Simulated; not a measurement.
# Os8W2K4, a composed functional: a self-consistent calculation at fixed positions

Program: an electronic-structure code (development build), plane waves with its own PAW datasets. The cell is disordered. It was generated, and needn't be a real material.

## Input

Lengths are in Å, energies in eV and positions fractional. Keys for the starting density, mixing and convergence are left out.

```yaml
crystal:
  lattice:
    - [7.517552, -0.243193, -0.003411]
    - [-1.058299, 6.612887, 0.331172]
    - [-1.158184, -0.069041, 7.066448]
  atoms:
    - { symbol: Os, position: [0.015907, 0.202528, 0.331437] }
    - { symbol: Os, position: [0.508371, 0.753962, 0.086866] }
    - { symbol: W, position: [0.450987, 0.904589, 0.542657] }
    - { symbol: W, position: [0.844509, 0.983935, 0.010418] }
    - { symbol: Os, position: [0.361425, 0.315954, 0.241321] }
    - { symbol: Os, position: [0.709849, 0.686326, 0.740475] }
    - { symbol: Os, position: [0.639036, 0.110627, 0.257495] }
    - { symbol: Os, position: [0.204488, 0.919075, 0.204877] }
    - { symbol: Os, position: [0.255596, 0.504774, 0.515789] }
    - { symbol: Os, position: [0.570546, 0.370072, 0.960653] }
    - { symbol: K, position: [0.773834, 0.270611, 0.652199] }
    - { symbol: K, position: [0.116737, 0.995718, 0.716289] }
    - { symbol: K, position: [0.869855, 0.607946, 0.293166] }
    - { symbol: K, position: [0.117695, 0.539215, 0.95268] }
kpoints:
  mp_grid: { grid: [3, 3, 3], shift: [0.5, 0.5, 0.0] }
magnetization:
  spin_polarized: false
scf:
  occupations: { method: gaussian, width: 0.0428 }
  lower_state_search: "off"
hamiltonian:
  pseudopotentials: { kind: paw }
  xc: { exchange: pbe, correlation: none }
basis:
  ecutwfc: 420
```

## Result

- Free energy: -116636.5332 eV per cell, -8331.1809 eV per atom (its zero depends on the PAW datasets)
- Energy extrapolated to zero smearing: -116636.5231 eV per cell
- Valence electrons: 192
- k-points at the start of the run: 14
- Spin: not polarised

Electrons near each atom are the smooth valence density's integral over a sphere (radii in Å: Os 1.40, W 1.40, K 1.40). The spheres may overlap, only waves up to 11 Å⁻¹ are summed, and the values aren't ionic charges.

| Atom | Electrons |
|---|---|
| Os 1 | 14.63 |
| Os 2 | 14.41 |
| W 3 | 12.03 |
| W 4 | 12.12 |
| Os 5 | 14.56 |
| Os 6 | 14.51 |
| Os 7 | 14.67 |
| Os 8 | 14.51 |
| Os 9 | 14.44 |
| Os 10 | 14.48 |
| K 11 | 8.02 |
| K 12 | 7.94 |
| K 13 | 7.98 |
| K 14 | 7.95 |

Long-wave Fourier components of the smooth valence density, as its integral over the cell times exp(-iG·r), in electrons:

| h k l | d, Å | Re | Im |
|---|---|---|---|
| 1 0 0 | 7.298 | -18.2 | 0.76 |
| 0 0 1 | 7.062 | 7.75 | -31.9 |
| 0 1 0 | 6.579 | 7.81 | -3.95 |
| 1 0 -1 | 5.513 | 9.81 | 16.0 |
| 1 -1 0 | 5.400 | 7.17 | 13.1 |
| 0 1 1 | 4.901 | -18.2 | -8.34 |
| 0 1 -1 | 4.732 | 20.9 | 23.7 |
| 1 0 1 | 4.728 | -26.8 | 18.9 |
| 1 -1 -1 | 4.617 | 11.0 | -18.4 |
| 1 1 0 | 4.497 | 6.94 | -0.89 |
| 1 -1 1 | 4.023 | 17.0 | -4.53 |
| 1 1 -1 | 3.920 | 5.56 | 7.01 |
| 1 1 1 | 3.678 | 21.2 | 10.3 |
| 2 0 0 | 3.649 | -5.86 | -12.6 |

This state isn't known to be the ground state.
